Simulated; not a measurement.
# F10K4Sb2, r2SCAN: a self-consistent calculation at fixed positions

Program: an electronic-structure code (development build), plane waves with its own PAW datasets. The cell is disordered. It was generated, and needn't be a real material.

## Input

Lengths are in Å, energies in eV and positions fractional. Keys for the starting density, mixing and convergence are left out.

```yaml
crystal:
  lattice:
    - [6.50439, -0.952468, 0.094456]
    - [0.229365, 6.4945, -1.348788]
    - [-0.128619, 0.291303, 6.950207]
  atoms:
    - { symbol: F, position: [0.801266, 0.937449, 0.784381] }
    - { symbol: F, position: [0.006808, 0.251779, 0.554113] }
    - { symbol: F, position: [0.733738, 0.180829, 0.752311] }
    - { symbol: F, position: [0.033678, 0.738662, 0.181173] }
    - { symbol: F, position: [0.000314, 0.201533, 0.79781] }
    - { symbol: F, position: [0.844398, 0.590944, 0.296363] }
    - { symbol: F, position: [0.578715, 0.063018, 0.543061] }
    - { symbol: F, position: [0.555988, 0.311989, 0.383639] }
    - { symbol: K, position: [0.390733, 0.373998, 0.746256] }
    - { symbol: K, position: [0.195876, 0.87238, 0.860363] }
    - { symbol: K, position: [0.190278, 0.390027, 0.240686] }
    - { symbol: K, position: [0.738516, 0.998805, 0.175692] }
    - { symbol: Sb, position: [0.559024, 0.709594, 0.482973] }
    - { symbol: Sb, position: [0.247656, 0.962193, 0.408433] }
    - { symbol: F, position: [0.759609, 0.338065, 0.558016] }
    - { symbol: F, position: [0.959027, 0.541319, 0.546984] }
kpoints:
  mp_grid: { grid: [3, 3, 3], shift: [0.5, 0.0, 0.0] }
magnetization:
  spin_polarized: false
scf:
  occupations: { method: fermi_dirac, width: 0.0127 }
  lower_state_search: "off"
hamiltonian:
  pseudopotentials: { kind: paw }
  xc: r2scan
basis:
  ecutwfc: 500
```

## Result

- Free energy: -27247.1540 eV per cell, -1702.9471 eV per atom (its zero depends on the PAW datasets)
- Energy extrapolated to zero smearing: -27247.1525 eV per cell
- Valence electrons: 136
- k-points at the start of the run: 14
- Spin: not polarised

Electrons near each atom are the smooth valence density's integral over a sphere (radii in Å: F 0.96, K 1.40, Sb 1.40). The spheres may overlap, only waves up to 11 Å⁻¹ are summed, and the values aren't ionic charges.

| Atom | Electrons |
|---|---|
| F 1 | 6.63 |
| F 2 | 6.63 |
| F 3 | 6.58 |
| F 4 | 6.68 |
| F 5 | 6.65 |
| F 6 | 6.64 |
| F 7 | 6.72 |
| F 8 | 6.67 |
| K 9 | 7.85 |
| K 10 | 7.84 |
| K 11 | 7.86 |
| K 12 | 7.83 |
| Sb 13 | 12.80 |
| Sb 14 | 12.90 |
| F 15 | 6.54 |
| F 16 | 6.61 |

Long-wave Fourier components of the smooth valence density, as the integral over the cell of the density times exp(-iG·r), in electrons:

| h k l | d, Å | Re | Im |
|---|---|---|---|
| 0 0 1 | 6.862 | -41.7 | 1.49 |
| 1 0 0 | 6.532 | 7.14 | 11.0 |
| 0 1 0 | 6.506 | 9.47 | -8.00 |
| 0 1 -1 | 5.165 | -10.4 | -2.28 |
| 1 -1 0 | 4.896 | -9.28 | -0.71 |
| 1 0 -1 | 4.800 | 21.2 | -8.50 |
| 1 0 1 | 4.665 | 6.38 | -7.14 |
| 0 1 1 | 4.375 | 25.3 | 14.4 |
| 1 1 0 | 4.368 | 2.29 | -1.81 |
| 1 -1 1 | 4.194 | -6.15 | 5.43 |
| 1 1 -1 | 3.922 | 4.44 | 7.63 |
| 1 -1 -1 | 3.805 | 26.1 | 5.67 |
| 1 1 1 | 3.486 | 8.52 | 37.9 |
| 0 0 2 | 3.431 | -7.77 | 7.87 |

This state isn't known to be the ground state.
